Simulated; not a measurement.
# Hf2Ge4Be, r2SCAN: a self-consistent calculation at fixed positions

Program: an electronic-structure code (development build), plane waves with its own PAW datasets. The cell is a crystal's, with a point defect. It was generated, and needn't be a real material.

## Input

Lengths are in Å, energies in eV and positions fractional. Keys for the starting density, mixing and convergence are left out.

```yaml
crystal:
  lattice:
    - [3.825991, 0.006401, -0.005499]
    - [1.90041, -7.511761, -0.008736]
    - [0.005448, -0.003016, -3.780293]
  atoms:
    - { symbol: Hf, position: [0.098416, 0.808862, 0.778488] }
    - { symbol: Hf, position: [0.894083, 0.216129, 0.266933] }
    - { symbol: Ge, position: [0.767411, 0.505266, 0.7008] }
    - { symbol: Ge, position: [0.242869, 0.499985, 0.261672] }
    - { symbol: Ge, position: [0.425602, 0.111955, 0.7307] }
    - { symbol: Ge, position: [0.539698, 0.893247, 0.245902] }
    - { symbol: Be, position: [0.720505, 0.605136, 0.139763] }
kpoints:
  mp_grid: { grid: [5, 3, 5], shift: [0.5, 0.0, 0.0] }
magnetization:
  spin_polarized: false
scf:
  occupations: { method: fermi_dirac }
  lower_state_search: "off"
hamiltonian:
  pseudopotentials: { kind: paw }
  xc: r2scan
basis:
  ecutwfc: 500
```

## Result

- Free energy: -48770.5172 eV per cell, -6967.2167 eV per atom (its zero depends on the PAW datasets)
- Energy extrapolated to zero smearing: -48770.4810 eV per cell
- Valence electrons: 110
- k-points at the start of the run: 38
- Spin: not polarised

Electrons near each atom are the smooth valence density's integral over a sphere (radii in Å: Hf 1.40, Ge 1.40, Be 1.31). The spheres may overlap, only waves up to 11 Å⁻¹ are summed, and the values aren't ionic charges.

| Atom | Electrons |
|---|---|
| Hf 1 | 24.05 |
| Hf 2 | 24.02 |
| Ge 3 | 13.57 |
| Ge 4 | 13.44 |
| Ge 5 | 13.30 |
| Ge 6 | 13.46 |
| Be 7 | 3.22 |

Long-wave Fourier components of the smooth valence density, as its integral over the cell times exp(-iG·r), in electrons:

| h k l | d, Å | Re | Im |
|---|---|---|---|
| 0 1 0 | 7.515 | 6.55 | 0.03 |
| 0 0 1 | 3.780 | -3.03 | -1.51 |
| 0 2 0 | 3.757 | -6.45 | 3.35 |
| 1 0 0 | 3.711 | 12.8 | -0.57 |
| 1 1 0 | 3.705 | 8.63 | -4.40 |
| 0 1 1 | 3.379 | -18.6 | 9.77 |
| 0 1 -1 | 3.375 | 25.6 | 2.92 |
| 1 -1 0 | 3.046 | -22.4 | -2.94 |
| 1 2 0 | 3.036 | -19.2 | 0.94 |
| 0 2 1 | 2.667 | -3.15 | 5.53 |
| 0 2 -1 | 2.663 | -4.78 | 2.04 |
| 1 0 1 | 2.651 | 9.17 | -2.24 |
| 1 1 1 | 2.650 | -5.05 | 3.86 |
| 1 0 -1 | 2.645 | -6.47 | -5.53 |

This state isn't known to be the ground state.
